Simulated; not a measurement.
# SrGaHSi, HSE06: a self-consistent calculation at fixed positions

Program: an electronic-structure code (development build), plane waves with its own PAW datasets. The cell matches entry 4124020 of the Crystallography Open Database, at 1.043 times its volume per atom.

## Input

Lengths are in Å, energies in eV and positions fractional. Keys for the starting density, mixing and convergence are left out.

```yaml
crystal:
  lattice:
    - [2.123898, 3.678698, 0.0]
    - [-2.123898, 3.678698, 0.0]
    - [0.0, 0.0, 5.073804]
  atoms:
    - { symbol: Sr, position: [0.0, 0.0, 0.0] }
    - { symbol: Ga, position: [0.6667, 0.6666, 0.5494] }
    - { symbol: H, position: [0.6667, 0.6666, 0.9031] }
    - { symbol: Si, position: [0.3333, 0.3334, 0.4444] }
kpoints:
  mp_grid: { grid: [3, 3, 2], shift: [0, 0, 0] }
magnetization:
  spin_polarized: false
scf:
  occupations: { method: fermi_dirac }
hamiltonian:
  pseudopotentials: { kind: paw }
  xc: hse06
basis:
  ecutwfc: 420
```

## Result

The hybrid ran on the mesh above. Its free energy and density were then corrected to a 5×5×4 mesh, by adding the change that a PBE run showed between the two meshes.

- Free energy: -7984.1964 eV per cell, -1996.0491 eV per atom (its zero depends on the PAW datasets)
- Valence electrons: 28
- k-points at the start of the run: 8
- Spin: not polarised

Electrons near each atom are the smooth valence density's integral over a sphere (radii in Å: Sr 1.40, Ga 1.40, H 0.66, Si 1.40). The spheres may overlap, only waves up to 11 Å⁻¹ are summed, and the values aren't ionic charges.

| Atom | Electrons |
|---|---|
| Sr 1 | 8.01 |
| Ga 2 | 12.16 |
| H 3 | 0.67 |
| Si 4 | 3.29 |

Long-wave Fourier components of the smooth valence density, as its integral over the cell times exp(-iG·r), in electrons:

| h k l | d, Å | Re | Im |
|---|---|---|---|
| 0 0 1 | 5.074 | -5.19 | 3.01 |
| 0 1 0 | 3.679 | -0.69 | 7.82 |
| 1 0 0 | 3.679 | -0.69 | 7.82 |
| 1 1 0 | 3.679 | -0.69 | -7.82 |
| 0 1 1 | 2.978 | 5.96 | -7.48 |
| 0 1 -1 | 2.978 | 12.2 | -4.70 |
| 1 0 1 | 2.978 | 5.96 | -7.48 |
| 1 0 -1 | 2.978 | 12.2 | -4.70 |
| 1 1 1 | 2.978 | 12.2 | 4.70 |
| 1 1 -1 | 2.978 | 5.96 | 7.48 |
| 0 0 2 | 2.537 | 11.0 | -3.88 |
| 1 -1 0 | 2.124 | 10.5 | 0.00 |
| 1 2 0 | 2.124 | 10.5 | 0.00 |
| 2 1 0 | 2.124 | 10.5 | 0.00 |

This state isn't known to be the ground state.
